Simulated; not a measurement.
# Lu2O2Cl2, BLYP: a self-consistent calculation at fixed positions

Program: an electronic-structure code (development build), plane waves with its own PAW datasets. The cell is disordered. It was generated, and needn't be a real material.

## Input

Lengths are in Å, energies in eV and positions fractional. Keys for the starting density, mixing and convergence are left out.

```yaml
crystal:
  lattice:
    - [4.768993, -0.116226, -0.238379]
    - [-0.674784, 4.583871, -0.210525]
    - [0.298237, -0.981912, 5.026583]
  atoms:
    - { symbol: Lu, position: [0.390799, 0.319054, 0.219754] }
    - { symbol: Lu, position: [0.702214, 0.978331, 0.607474] }
    - { symbol: O, position: [0.943485, 0.555841, 0.325982] }
    - { symbol: O, position: [0.861798, 0.51274, 0.663908] }
    - { symbol: Cl, position: [0.787304, 0.752567, 0.055301] }
    - { symbol: Cl, position: [0.184731, 0.819428, 0.817112] }
kpoints:
  mp_grid: { grid: [4, 4, 4], shift: [0.5, 0.0, 0.5] }
magnetization:
  spin_polarized: false
scf:
  occupations: { method: cold, width: 0.0839 }
  lower_state_search: "off"
hamiltonian:
  pseudopotentials: { kind: paw }
  xc: blyp
basis:
  ecutwfc: 420
```

## Result

- Free energy: -32816.2050 eV per cell, -5469.3675 eV per atom (its zero depends on the PAW datasets)
- Energy extrapolated to zero smearing: -32816.2045 eV per cell
- Valence electrons: 76
- k-points at the start of the run: 32
- Spin: not polarised

Electrons near each atom are the smooth valence density's integral over a sphere (radii in Å: Lu 1.40, O 0.95, Cl 1.28). The spheres may overlap, only waves up to 11 Å⁻¹ are summed, and the values aren't ionic charges.

| Atom | Electrons |
|---|---|
| Lu 1 | 22.72 |
| Lu 2 | 22.83 |
| O 3 | 5.53 |
| O 4 | 5.60 |
| Cl 5 | 6.48 |
| Cl 6 | 6.50 |

Long-wave Fourier components of the smooth valence density, as its integral over the cell times exp(-iG·r), in electrons:

| h k l | d, Å | Re | Im |
|---|---|---|---|
| 0 0 1 | 4.976 | -10.5 | -4.63 |
| 1 0 0 | 4.707 | -10.6 | 12.9 |
| 0 1 0 | 4.436 | 3.84 | -3.78 |
| 0 1 -1 | 3.802 | 8.89 | -21.8 |
| 1 -1 0 | 3.540 | 8.39 | -0.92 |
| 1 0 -1 | 3.468 | 18.8 | -26.9 |
| 1 0 1 | 3.373 | -19.6 | -6.01 |
| 1 -1 1 | 3.154 | -4.84 | -33.5 |
| 1 1 0 | 2.986 | -19.0 | 29.6 |
| 0 1 1 | 2.971 | -27.0 | 17.9 |
| 1 1 -1 | 2.794 | -2.80 | -11.4 |
| 1 -1 -1 | 2.674 | 23.8 | 5.67 |
| 0 0 2 | 2.488 | -14.7 | -20.5 |
| 0 1 -2 | 2.438 | 16.3 | 23.4 |

This state isn't known to be the ground state.
